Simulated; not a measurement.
# CsS3, PBE: a self-consistent calculation at fixed positions

Program: an electronic-structure code (development build), plane waves with its own PAW datasets. The system is an isolated atom, molecule or cluster in a periodic box.

## Input

Lengths are in Å, energies in eV and positions fractional. Keys for the starting density, mixing and convergence are left out.

```yaml
crystal:
  lattice:
    - [13.766304, 0.0, 0.0]
    - [0.0, 13.766304, 0.0]
    - [0.0, 0.0, 13.766304]
  atoms:
    - { symbol: Cs, position: [0.5, 0.5, 0.5] }
    - { symbol: S, position: [0.730031849, 0.5, 0.5] }
    - { symbol: S, position: [0.384984076, 0.699213425, 0.5] }
    - { symbol: S, position: [0.384984076, 0.300786575, 0.5] }
kpoints:
  mp_grid: { grid: [1, 1, 1], shift: [0.0, 0.0, 0.0] }
magnetization:
  spin_polarized: true
scf:
  occupations: { method: fermi_dirac }
hamiltonian:
  pseudopotentials: { kind: paw }
  xc: pbe
basis:
  ecutwfc: 420
```

## Result

- Free energy: -8371.2349 eV per cell, -2092.8087 eV per atom (its zero depends on the PAW datasets)
- Energy extrapolated to zero smearing: -8371.0283 eV per cell
- Valence electrons: 27
- k-points at the start of the run: 1
- Spin: collinear
- Total spin moment of the cell: about 5.0 μB

Electrons near each atom are the smooth valence density's integral over a sphere (radii in Å: Cs 1.40, S 1.32). The spheres may overlap, only waves up to 11 Å⁻¹ are summed, and the values aren't ionic charges. The spin moments are the program's own, from other spheres that don't overlap.

| Atom | Electrons | Spin moment, μB |
|---|---|---|
| Cs 1 | 6.70 | 0.05 |
| S 2 | 4.84 | 1.34 |
| S 3 | 4.84 | 1.34 |
| S 4 | 4.84 | 1.34 |

Long-wave Fourier components of the smooth valence density, as its integral over the cell times exp(-iG·r), in electrons:

| h k l | d, Å | Re | Im |
|---|---|---|---|
| 0 0 1 | 13.766 | -25.8 | 0.00 |
| 0 1 0 | 13.766 | -17.7 | 0.00 |
| 1 0 0 | 13.766 | -17.6 | -1.97 |
| 0 1 1 | 9.734 | 16.9 | 0.00 |
| 0 1 -1 | 9.734 | 16.9 | 0.00 |
| 1 0 1 | 9.734 | 16.8 | 1.88 |
| 1 0 -1 | 9.734 | 16.8 | 1.88 |
| 1 1 0 | 9.734 | 11.0 | -3.31 |
| 1 -1 0 | 9.734 | 11.0 | -3.31 |
| 1 1 1 | 7.948 | -10.5 | 3.16 |
| 1 1 -1 | 7.948 | -10.5 | 3.16 |
| 1 -1 1 | 7.948 | -10.5 | 3.16 |
| 1 -1 -1 | 7.948 | -10.5 | 3.16 |
| 0 0 2 | 6.883 | 22.4 | 0.00 |

This state isn't known to be the ground state.
